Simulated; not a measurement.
# F12Ca4, PBE: a self-consistent calculation at fixed positions

Program: an electronic-structure code (development build), plane waves with its own PAW datasets. The cell is a known structure type with other elements put in, at an estimated volume. It was generated, and needn't be a real material.

## Input

Lengths are in Å, energies in eV and positions fractional. Keys for the starting density, mixing and convergence are left out.

```yaml
crystal:
  lattice:
    - [6.279237, 0.0, 0.0]
    - [0.0, 6.851821, 0.0]
    - [0.0, 0.0, 4.474638]
  atoms:
    - { symbol: F, position: [0.0269, 0.25, 0.901] }
    - { symbol: F, position: [0.4731, 0.75, 0.401] }
    - { symbol: F, position: [0.5269, 0.25, 0.599] }
    - { symbol: F, position: [0.9731, 0.75, 0.099] }
    - { symbol: F, position: [0.1646, 0.0633, 0.3675] }
    - { symbol: F, position: [0.3354, 0.9367, 0.8675] }
    - { symbol: F, position: [0.6646, 0.4367, 0.1325] }
    - { symbol: F, position: [0.8354, 0.5633, 0.6325] }
    - { symbol: F, position: [0.8354, 0.9367, 0.6325] }
    - { symbol: F, position: [0.6646, 0.0633, 0.1325] }
    - { symbol: F, position: [0.3354, 0.5633, 0.8675] }
    - { symbol: F, position: [0.1646, 0.4367, 0.3675] }
    - { symbol: Ca, position: [0.36724, 0.25, 0.05376] }
    - { symbol: Ca, position: [0.13276, 0.75, 0.55376] }
    - { symbol: Ca, position: [0.86724, 0.25, 0.44624] }
    - { symbol: Ca, position: [0.63276, 0.75, 0.94624] }
kpoints:
  mp_grid: { grid: [3, 3, 4], shift: [0.0, 0.5, 0.5] }
magnetization:
  spin_polarized: false
scf:
  occupations: { method: cold, width: 0.1408 }
  lower_state_search: "off"
hamiltonian:
  pseudopotentials: { kind: paw }
  xc: pbe
basis:
  ecutwfc: 420
```

## Result

- Free energy: -16977.6865 eV per cell, -1061.1054 eV per atom (its zero depends on the PAW datasets)
- Energy extrapolated to zero smearing: -16977.6926 eV per cell
- Valence electrons: 124
- k-points at the start of the run: 8
- Spin: not polarised

Electrons near each atom are the smooth valence density's integral over a sphere (radii in Å: F 0.96, Ca 1.40). The spheres may overlap, only waves up to 11 Å⁻¹ are summed, and the values aren't ionic charges.

| Atom | Electrons |
|---|---|
| F 1 | 6.59 |
| F 2 | 6.59 |
| F 3 | 6.59 |
| F 4 | 6.59 |
| F 5 | 6.61 |
| F 6 | 6.61 |
| F 7 | 6.61 |
| F 8 | 6.61 |
| F 9 | 6.61 |
| F 10 | 6.61 |
| F 11 | 6.61 |
| F 12 | 6.61 |
| Ca 13 | 8.68 |
| Ca 14 | 8.68 |
| Ca 15 | 8.68 |
| Ca 16 | 8.68 |

Long-wave Fourier components of the smooth valence density, as its integral over the cell times exp(-iG·r), in electrons:

| h k l | d, Å | Re | Im |
|---|---|---|---|
| 0 1 1 | 3.747 | -8.57 | 0.00 |
| 0 1 -1 | 3.747 | 8.57 | 0.00 |
| 1 0 1 | 3.644 | -13.8 | 0.00 |
| 1 0 -1 | 3.644 | -13.8 | 0.00 |
| 0 2 0 | 3.426 | -15.7 | 0.00 |
| 1 1 1 | 3.217 | -9.68 | 0.00 |
| 1 1 -1 | 3.217 | -9.68 | 0.00 |
| 1 -1 1 | 3.217 | 9.68 | 0.00 |
| 1 -1 -1 | 3.217 | 9.68 | 0.00 |
| 2 0 0 | 3.140 | -2.55 | 0.00 |
| 2 1 0 | 2.854 | 0.09 | 0.00 |
| 2 -1 0 | 2.854 | -0.09 | 0.00 |
| 2 0 1 | 2.570 | -15.5 | 0.00 |
| 2 0 -1 | 2.570 | 15.5 | 0.00 |

This state isn't known to be the ground state.
